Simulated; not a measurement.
# Li8H8Rh2, r2SCAN: a self-consistent calculation at fixed positions

Program: an electronic-structure code (development build), plane waves with its own PAW datasets. The cell is strained, with displaced atoms. It was generated, and needn't be a real material.

## Input

Lengths are in Å, energies in eV and positions fractional. Keys for the starting density, mixing and convergence are left out.

```yaml
crystal:
  lattice:
    - [-6.519971, 0.046009, 4.155358]
    - [3.235166, -3.122675, 2.003985]
    - [3.258737, 3.215825, 2.111205]
  atoms:
    - { symbol: Li, position: [0.298624, 0.487442, 0.897856] }
    - { symbol: Li, position: [0.80135, 0.950074, 0.412569] }
    - { symbol: Li, position: [0.125417, 0.509889, 0.288612] }
    - { symbol: Li, position: [0.596053, 0.012146, 0.764432] }
    - { symbol: Li, position: [0.18408, 0.025616, 0.575168] }
    - { symbol: Li, position: [0.70114, 0.515696, 0.089352] }
    - { symbol: Li, position: [0.383109, 0.021, 0.204103] }
    - { symbol: Li, position: [0.905739, 0.503411, 0.722482] }
    - { symbol: H, position: [0.442761, 0.23278, 0.82013] }
    - { symbol: H, position: [0.983996, 0.754832, 0.3277] }
    - { symbol: H, position: [0.13984, 0.782784, 0.909148] }
    - { symbol: H, position: [0.656249, 0.312524, 0.420843] }
    - { symbol: H, position: [0.04664, 0.228112, 0.69306] }
    - { symbol: H, position: [0.524851, 0.756851, 0.156971] }
    - { symbol: H, position: [0.363392, 0.710852, 0.587045] }
    - { symbol: H, position: [0.842677, 0.184398, 0.085982] }
    - { symbol: Rh, position: [0.99212, 0.007551, 0.990756] }
    - { symbol: Rh, position: [0.489703, 0.513675, 0.480289] }
kpoints:
  mp_grid: { grid: [3, 4, 4], shift: [0.0, 0.5, 0.5] }
magnetization:
  spin_polarized: false
scf:
  occupations: { method: fermi_dirac, width: 0.0122 }
  lower_state_search: "off"
hamiltonian:
  pseudopotentials: { kind: paw }
  xc: r2scan
basis:
  ecutwfc: 500
```

## Result

- Free energy: -14605.7957 eV per cell, -811.4331 eV per atom (its zero depends on the PAW datasets)
- Energy extrapolated to zero smearing: -14605.7945 eV per cell
- Valence electrons: 66
- k-points at the start of the run: 24
- Spin: not polarised

Electrons near each atom are the smooth valence density's integral over a sphere (radii in Å: Li 1.40, H 0.66, Rh 1.40). The spheres may overlap, only waves up to 11 Å⁻¹ are summed, and the values aren't ionic charges.

| Atom | Electrons |
|---|---|
| Li 1 | 2.87 |
| Li 2 | 2.81 |
| Li 3 | 2.80 |
| Li 4 | 2.79 |
| Li 5 | 2.88 |
| Li 6 | 2.75 |
| Li 7 | 2.76 |
| Li 8 | 2.78 |
| H 9 | 0.63 |
| H 10 | 0.65 |
| H 11 | 0.64 |
| H 12 | 0.64 |
| H 13 | 0.68 |
| H 14 | 0.64 |
| H 15 | 0.67 |
| H 16 | 0.65 |
| Rh 17 | 16.26 |
| Rh 18 | 16.21 |

Long-wave Fourier components of the smooth valence density, as its integral over the cell times exp(-iG·r), in electrons:

| h k l | d, Å | Re | Im |
|---|---|---|---|
| 1 0 0 | 6.998 | 0.23 | -1.07 |
| 0 0 1 | 4.762 | -0.09 | -0.62 |
| 0 1 0 | 4.611 | 0.16 | 0.74 |
| 1 0 -1 | 4.556 | 23.1 | -1.07 |
| 1 -1 0 | 4.522 | 23.7 | 2.99 |
| 1 -1 -1 | 3.831 | -0.14 | 0.57 |
| 1 0 1 | 3.517 | 21.5 | 3.53 |
| 2 0 0 | 3.499 | 21.1 | 2.44 |
| 0 1 1 | 3.479 | 21.4 | 0.20 |
| 1 1 0 | 3.410 | 20.9 | 0.37 |
| 2 -1 0 | 3.304 | 0.93 | -0.87 |
| 2 0 -1 | 3.278 | 0.00 | -0.06 |
| 2 -1 -1 | 3.253 | 16.3 | 2.00 |
| 0 1 -1 | 3.168 | 16.3 | -3.81 |

This state isn't known to be the ground state.
